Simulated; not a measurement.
# I2SiH2, PBE: a self-consistent calculation at fixed positions

Program: an electronic-structure code (development build), plane waves with its own PAW datasets. The cell is a known structure type with other elements put in, at an estimated volume. It was generated, and needn't be a real material.

## Input

Lengths are in Å, energies in eV and positions fractional. Keys for the starting density, mixing and convergence are left out.

```yaml
crystal:
  lattice:
    - [-3.779407, 0.0, 2.45309]
    - [3.779407, 0.0, 2.45309]
    - [0.0, 6.756914, 2.45309]
  atoms:
    - { symbol: I, position: [0.10695, 0.10695, 0.272] }
    - { symbol: I, position: [0.37895, 0.37895, 0.728] }
    - { symbol: Si, position: [0.99625, 0.99625, 0.0] }
    - { symbol: H, position: [0.76067, 0.98633, 0.0] }
    - { symbol: H, position: [0.98633, 0.76067, 0.0] }
kpoints:
  mp_grid: { grid: [5, 5, 3], shift: [0.0, 0.0, 0.5] }
magnetization:
  spin_polarized: false
scf:
  occupations: { method: fermi_dirac, width: 0.0558 }
  lower_state_search: "off"
hamiltonian:
  pseudopotentials: { kind: paw }
  xc: pbe
basis:
  ecutwfc: 420
```

## Result

- Free energy: -15686.0175 eV per cell, -3137.2035 eV per atom (its zero depends on the PAW datasets)
- Energy extrapolated to zero smearing: -15686.0175 eV per cell
- Valence electrons: 40
- k-points at the start of the run: 24
- Spin: not polarised

Electrons near each atom are the smooth valence density's integral over a sphere (radii in Å: I 1.40, Si 1.40, H 0.66). The spheres may overlap, only waves up to 11 Å⁻¹ are summed, and the values aren't ionic charges.

| Atom | Electrons |
|---|---|
| I 1 | 15.31 |
| I 2 | 15.31 |
| Si 3 | 5.32 |
| H 4 | 1.06 |
| H 5 | 1.06 |

Long-wave Fourier components of the smooth valence density, as its integral over the cell times exp(-iG·r), in electrons:

| h k l | d, Å | Re | Im |
|---|---|---|---|
| 0 0 1 | 6.757 | 0.79 | 0.00 |
| 0 1 0 | 3.937 | 3.49 | -15.2 |
| 0 1 1 | 3.937 | 3.49 | -15.2 |
| 1 0 0 | 3.937 | 3.49 | -15.2 |
| 1 0 1 | 3.937 | 3.49 | -15.2 |
| 1 -1 0 | 3.779 | 25.9 | 0.00 |
| 0 0 2 | 3.378 | -18.5 | 0.00 |
| 1 -1 1 | 3.299 | -1.33 | 0.00 |
| 1 -1 -1 | 3.299 | -1.33 | 0.00 |
| 0 1 2 | 3.038 | 1.14 | 18.0 |
| 0 1 -1 | 3.038 | 1.14 | 18.0 |
| 1 0 2 | 3.038 | 1.14 | 18.0 |
| 1 0 -1 | 3.038 | 1.14 | 18.0 |
| 1 -1 2 | 2.519 | -15.6 | 0.00 |

This state isn't known to be the ground state.
